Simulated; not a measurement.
# Sr2H2I2, PBE with spin-orbit coupling: a self-consistent calculation at fixed positions

Program: an electronic-structure code (development build), plane waves with its own PAW datasets. The cell matches entry 9009184 of the Crystallography Open Database, at 0.997 times its volume per atom.

## Input

Lengths are in Å, energies in eV and positions fractional. Keys for the starting density, mixing and convergence are left out.

```yaml
crystal:
  lattice:
    - [4.366887, 0.0, 0.0]
    - [0.0, 4.366887, 0.0]
    - [0.0, 0.0, 8.442048]
  atoms:
    - { symbol: Sr, position: [0.0, 0.5, 0.2] }
    - { symbol: Sr, position: [0.5, 0.0, 0.8] }
    - { symbol: H, position: [0.0, 0.0, 0.0] }
    - { symbol: H, position: [0.5, 0.5, 0.0] }
    - { symbol: I, position: [0.0, 0.5, 0.7] }
    - { symbol: I, position: [0.5, 0.0, 0.3] }
kpoints:
  mp_grid: { grid: [4, 4, 2], shift: [0.5, 0.5, 0.0] }
magnetization:
  noncollinear: true
  spin_orbit: true
scf:
  occupations: { method: gaussian, width: 0.0107 }
hamiltonian:
  pseudopotentials: { kind: paw_fr }
  xc: pbe
basis:
  ecutwfc: 420
```

## Result

- Free energy: -22159.2636 eV per cell, -3693.2106 eV per atom (its zero depends on the PAW datasets)
- Energy extrapolated to zero smearing: -22159.2636 eV per cell
- Valence electrons: 56
- k-points at the start of the run: 6
- Spin: spinor wavefunctions, with every site's spin moment under 0.01 μB

Electrons near each atom are the smooth valence density's integral over a sphere (radii in Å: Sr 1.40, H 0.66, I 1.40). The spheres may overlap, only waves up to 11 Å⁻¹ are summed, and the values aren't ionic charges.

| Atom | Electrons |
|---|---|
| Sr 1 | 8.00 |
| Sr 2 | 8.00 |
| H 3 | 0.60 |
| H 4 | 0.60 |
| I 5 | 15.20 |
| I 6 | 15.20 |

Long-wave Fourier components of the smooth valence density, as its integral over the cell times exp(-iG·r), in electrons:

| h k l | d, Å | Re | Im |
|---|---|---|---|
| 0 0 1 | 8.442 | -2.22 | 0.00 |
| 0 0 2 | 4.221 | -29.0 | 0.00 |
| 0 1 1 | 3.879 | 0.00 | -12.0 |
| 0 1 -1 | 3.879 | 0.00 | 12.0 |
| 1 0 1 | 3.879 | 0.00 | 12.0 |
| 1 0 -1 | 3.879 | 0.00 | -12.0 |
| 1 1 0 | 3.088 | -28.6 | 0.00 |
| 1 -1 0 | 3.088 | -28.6 | 0.00 |
| 0 1 2 | 3.035 | 0.00 | 17.6 |
| 0 1 -2 | 3.035 | 0.00 | -17.6 |
| 1 0 2 | 3.035 | 0.00 | -17.6 |
| 1 0 -2 | 3.035 | 0.00 | 17.6 |
| 1 1 1 | 2.900 | 4.90 | 0.00 |
| 1 1 -1 | 2.900 | 4.90 | 0.00 |

This state isn't known to be the ground state.
